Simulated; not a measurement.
# Tl2Ti2P2S10, r2SCAN: a self-consistent calculation at fixed positions

Program: an electronic-structure code (development build), plane waves with its own PAW datasets. The cell is strained, with displaced atoms. It was generated, and needn't be a real material.

## Input

Lengths are in Å, energies in eV and positions fractional. Keys for the starting density, mixing and convergence are left out.

```yaml
crystal:
  lattice:
    - [6.263024, 7.0e-06, -0.007853]
    - [-0.237932, 7.073308, 0.009555]
    - [-1.214091, -2.564442, 8.621551]
  atoms:
    - { symbol: Tl, position: [0.288634, 0.326402, 0.548206] }
    - { symbol: Tl, position: [0.722704, 0.685874, 0.455541] }
    - { symbol: Ti, position: [0.479474, 0.266568, 0.996024] }
    - { symbol: Ti, position: [0.490057, 0.735993, 0.019271] }
    - { symbol: P, position: [0.726212, 0.119895, 0.274315] }
    - { symbol: P, position: [0.2567, 0.909235, 0.732866] }
    - { symbol: S, position: [0.410068, 0.039472, 0.17087] }
    - { symbol: S, position: [0.638829, 0.953292, 0.808786] }
    - { symbol: S, position: [0.343857, 0.557585, 0.162253] }
    - { symbol: S, position: [0.679402, 0.460258, 0.887901] }
    - { symbol: S, position: [0.867246, 0.299659, 0.171578] }
    - { symbol: S, position: [0.160162, 0.702175, 0.831119] }
    - { symbol: S, position: [0.159305, 0.184929, 0.824153] }
    - { symbol: S, position: [0.847594, 0.820029, 0.167332] }
    - { symbol: S, position: [0.768098, 0.213091, 0.509162] }
    - { symbol: S, position: [0.236211, 0.814267, 0.482015] }
kpoints:
  mp_grid: { grid: [3, 3, 2], shift: [0.0, 0.5, 0.0] }
magnetization:
  spin_polarized: false
scf:
  occupations: { method: fermi_dirac }
  lower_state_search: "off"
hamiltonian:
  pseudopotentials: { kind: paw }
  xc: r2scan
basis:
  ecutwfc: 500
```

## Result

- Free energy: -38513.8843 eV per cell, -2407.1178 eV per atom (its zero depends on the PAW datasets)
- Energy extrapolated to zero smearing: -38513.8812 eV per cell
- Valence electrons: 120
- k-points at the start of the run: 10
- Spin: not polarised

Electrons near each atom are the smooth valence density's integral over a sphere (radii in Å: Tl 1.40, Ti 1.40, P 1.39, S 1.32). The spheres may overlap, only waves up to 11 Å⁻¹ are summed, and the values aren't ionic charges.

| Atom | Electrons |
|---|---|
| Tl 1 | 11.12 |
| Tl 2 | 11.13 |
| Ti 3 | 10.89 |
| Ti 4 | 11.05 |
| P 5 | 5.41 |
| P 6 | 5.13 |
| S 7 | 5.57 |
| S 8 | 5.17 |
| S 9 | 5.33 |
| S 10 | 5.31 |
| S 11 | 5.43 |
| S 12 | 5.47 |
| S 13 | 5.50 |
| S 14 | 5.29 |
| S 15 | 5.39 |
| S 16 | 5.24 |

Long-wave Fourier components of the smooth valence density, as its integral over the cell times exp(-iG·r), in electrons:

| h k l | d, Å | Re | Im |
|---|---|---|---|
| 0 0 1 | 8.623 | 9.28 | -1.83 |
| 0 1 0 | 6.782 | -0.98 | 0.35 |
| 0 1 -1 | 6.265 | -1.48 | -0.92 |
| 1 0 0 | 6.189 | -25.4 | -0.78 |
| 1 0 -1 | 5.429 | -30.7 | -2.85 |
| 1 -1 0 | 4.751 | 6.83 | 0.57 |
| 0 1 1 | 4.720 | 4.36 | 1.09 |
| 1 0 1 | 4.704 | -3.78 | 0.64 |
| 1 1 -1 | 4.494 | 6.77 | 0.20 |
| 1 1 0 | 4.411 | -3.45 | 0.21 |
| 1 -1 1 | 4.317 | -2.59 | 1.43 |
| 0 0 2 | 4.312 | 20.7 | -1.87 |
| 0 1 -2 | 4.221 | -7.71 | -0.02 |
| 1 -1 -1 | 4.022 | -12.0 | -1.53 |

This state isn't known to be the ground state.
